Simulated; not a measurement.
# SrO6GeAu, r2SCAN: a self-consistent calculation at fixed positions

Program: an electronic-structure code (development build), plane waves with its own PAW datasets. The cell is a known structure type with other elements put in, then strained and with its atoms displaced. It was generated, and needn't be a real material.

## Input

Lengths are in Å, energies in eV and positions fractional. Keys for the starting density, mixing and convergence are left out.

```yaml
crystal:
  lattice:
    - [2.36774, 4.141851, -0.020432]
    - [-2.407688, 4.164915, -0.025172]
    - [0.005057, -0.028088, 5.048221]
  atoms:
    - { symbol: Sr, position: [0.015203, 0.987603, 0.0037] }
    - { symbol: O, position: [0.38185, 0.615111, 0.302617] }
    - { symbol: O, position: [0.965891, 0.422699, 0.311895] }
    - { symbol: O, position: [0.633208, 0.970226, 0.323007] }
    - { symbol: O, position: [0.992719, 0.644407, 0.691105] }
    - { symbol: O, position: [0.648907, 0.394808, 0.706898] }
    - { symbol: O, position: [0.398571, 0.981182, 0.711088] }
    - { symbol: Ge, position: [0.667708, 0.671613, 0.515248] }
    - { symbol: Au, position: [0.301712, 0.347446, 0.509596] }
kpoints:
  mp_grid: { grid: [5, 4, 4], shift: [0.5, 0.0, 0.0] }
magnetization:
  spin_polarized: false
scf:
  occupations: { method: gaussian, width: 0.2852 }
  lower_state_search: "off"
hamiltonian:
  pseudopotentials: { kind: paw }
  xc: r2scan
basis:
  ecutwfc: 500
```

## Result

- Free energy: -24423.5019 eV per cell, -2713.7224 eV per atom (its zero depends on the PAW datasets)
- Energy extrapolated to zero smearing: -24423.4194 eV per cell
- Valence electrons: 79
- k-points at the start of the run: 42
- Spin: not polarised

Electrons near each atom are the smooth valence density's integral over a sphere (radii in Å: Sr 1.40, O 0.95, Ge 1.40, Au 1.40). The spheres may overlap, only waves up to 11 Å⁻¹ are summed, and the values aren't ionic charges.

| Atom | Electrons |
|---|---|
| Sr 1 | 8.24 |
| O 2 | 5.85 |
| O 3 | 6.05 |
| O 4 | 5.92 |
| O 5 | 6.10 |
| O 6 | 5.87 |
| O 7 | 5.93 |
| Ge 8 | 17.44 |
| Au 9 | 19.91 |

Long-wave Fourier components of the smooth valence density, as its integral over the cell times exp(-iG·r), in electrons:

| h k l | d, Å | Re | Im |
|---|---|---|---|
| 0 0 1 | 5.048 | -30.9 | 2.43 |
| 0 1 0 | 4.157 | -12.4 | 2.13 |
| 1 1 0 | 4.153 | -12.9 | 0.81 |
| 1 0 0 | 4.123 | -7.95 | -1.54 |
| 1 1 -1 | 3.225 | 18.5 | -1.17 |
| 0 1 -1 | 3.220 | 17.9 | 0.04 |
| 1 0 -1 | 3.199 | 14.6 | 1.94 |
| 0 1 1 | 3.198 | 18.3 | 0.53 |
| 1 1 1 | 3.190 | 20.6 | -2.26 |
| 1 0 1 | 3.187 | 14.1 | 0.04 |
| 0 0 2 | 2.524 | 3.54 | -1.21 |
| 1 2 0 | 2.405 | 9.25 | -0.60 |
| 1 -1 0 | 2.388 | 9.55 | 1.43 |
| 2 1 0 | 2.385 | 12.3 | 2.65 |

This state isn't known to be the ground state.
